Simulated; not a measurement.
# Zn2Ag2Nb2O8, a composed functional: a self-consistent calculation at fixed positions

Program: an electronic-structure code (development build), plane waves with its own PAW datasets. The cell is disordered. It was generated, and needn't be a real material.

## Input

Lengths are in Å, energies in eV and positions fractional. Keys for the starting density, mixing and convergence are left out.

```yaml
crystal:
  lattice:
    - [5.441305, 0.334877, -0.327668]
    - [-0.908156, 5.889159, 0.035762]
    - [-0.676324, -0.865488, 5.90684]
  atoms:
    - { symbol: Zn, position: [0.509495, 0.113434, 0.654836] }
    - { symbol: Zn, position: [0.032753, 0.326306, 0.042221] }
    - { symbol: Ag, position: [0.442656, 0.091766, 0.099638] }
    - { symbol: Ag, position: [0.666709, 0.478568, 0.452458] }
    - { symbol: Nb, position: [0.865844, 0.850795, 0.893026] }
    - { symbol: Nb, position: [0.200108, 0.740406, 0.343477] }
    - { symbol: O, position: [0.63882, 0.395965, 0.95126] }
    - { symbol: O, position: [0.86587, 0.151619, 0.292606] }
    - { symbol: O, position: [0.467442, 0.589581, 0.783741] }
    - { symbol: O, position: [0.278469, 0.830055, 0.767577] }
    - { symbol: O, position: [0.130177, 0.537124, 0.670725] }
    - { symbol: O, position: [0.922219, 0.979111, 0.524941] }
    - { symbol: O, position: [0.646938, 0.837518, 0.322883] }
    - { symbol: O, position: [0.94375, 0.26699, 0.667623] }
kpoints:
  mp_grid: { grid: [4, 3, 3], shift: [0.0, 0.5, 0.0] }
magnetization:
  spin_polarized: false
scf:
  occupations: { method: fermi_dirac }
  lower_state_search: "off"
hamiltonian:
  pseudopotentials: { kind: paw }
  xc: { exchange: r2scan, correlation: pbesol }
basis:
  ecutwfc: 500
```

## Result

- Free energy: -35556.9937 eV per cell, -2539.7853 eV per atom (its zero depends on the PAW datasets)
- Energy extrapolated to zero smearing: -35556.8609 eV per cell
- Valence electrons: 136
- k-points at the start of the run: 19
- Spin: not polarised

Electrons near each atom are the smooth valence density's integral over a sphere (radii in Å: Zn 1.40, Ag 1.40, Nb 1.40, O 0.95). The spheres may overlap, only waves up to 11 Å⁻¹ are summed, and the values aren't ionic charges.

| Atom | Electrons |
|---|---|
| Zn 1 | 11.00 |
| Zn 2 | 11.16 |
| Ag 3 | 18.02 |
| Ag 4 | 17.93 |
| Nb 5 | 10.76 |
| Nb 6 | 10.79 |
| O 7 | 5.47 |
| O 8 | 5.45 |
| O 9 | 5.38 |
| O 10 | 5.51 |
| O 11 | 5.41 |
| O 12 | 5.42 |
| O 13 | 5.46 |
| O 14 | 5.44 |

Long-wave Fourier components of the smooth valence density, as its integral over the cell times exp(-iG·r), in electrons:

| h k l | d, Å | Re | Im |
|---|---|---|---|
| 0 1 0 | 5.877 | 5.34 | -7.88 |
| 0 0 1 | 5.853 | -3.32 | 1.61 |
| 1 0 0 | 5.336 | -9.80 | 11.4 |
| 0 1 -1 | 4.468 | 14.7 | -6.06 |
| 1 0 -1 | 4.388 | -0.71 | -12.8 |
| 1 -1 0 | 4.200 | -15.3 | -10.2 |
| 0 1 1 | 3.886 | 8.59 | -14.3 |
| 1 1 0 | 3.741 | 4.03 | -2.85 |
| 1 0 1 | 3.611 | 3.67 | -8.65 |
| 1 1 -1 | 3.530 | -15.8 | 0.11 |
| 1 -1 -1 | 3.501 | 1.29 | 0.25 |
| 1 -1 1 | 3.330 | -4.06 | 5.18 |
| 0 2 0 | 2.938 | 6.18 | 0.03 |
| 0 0 2 | 2.926 | 5.88 | -2.39 |

This state isn't known to be the ground state.
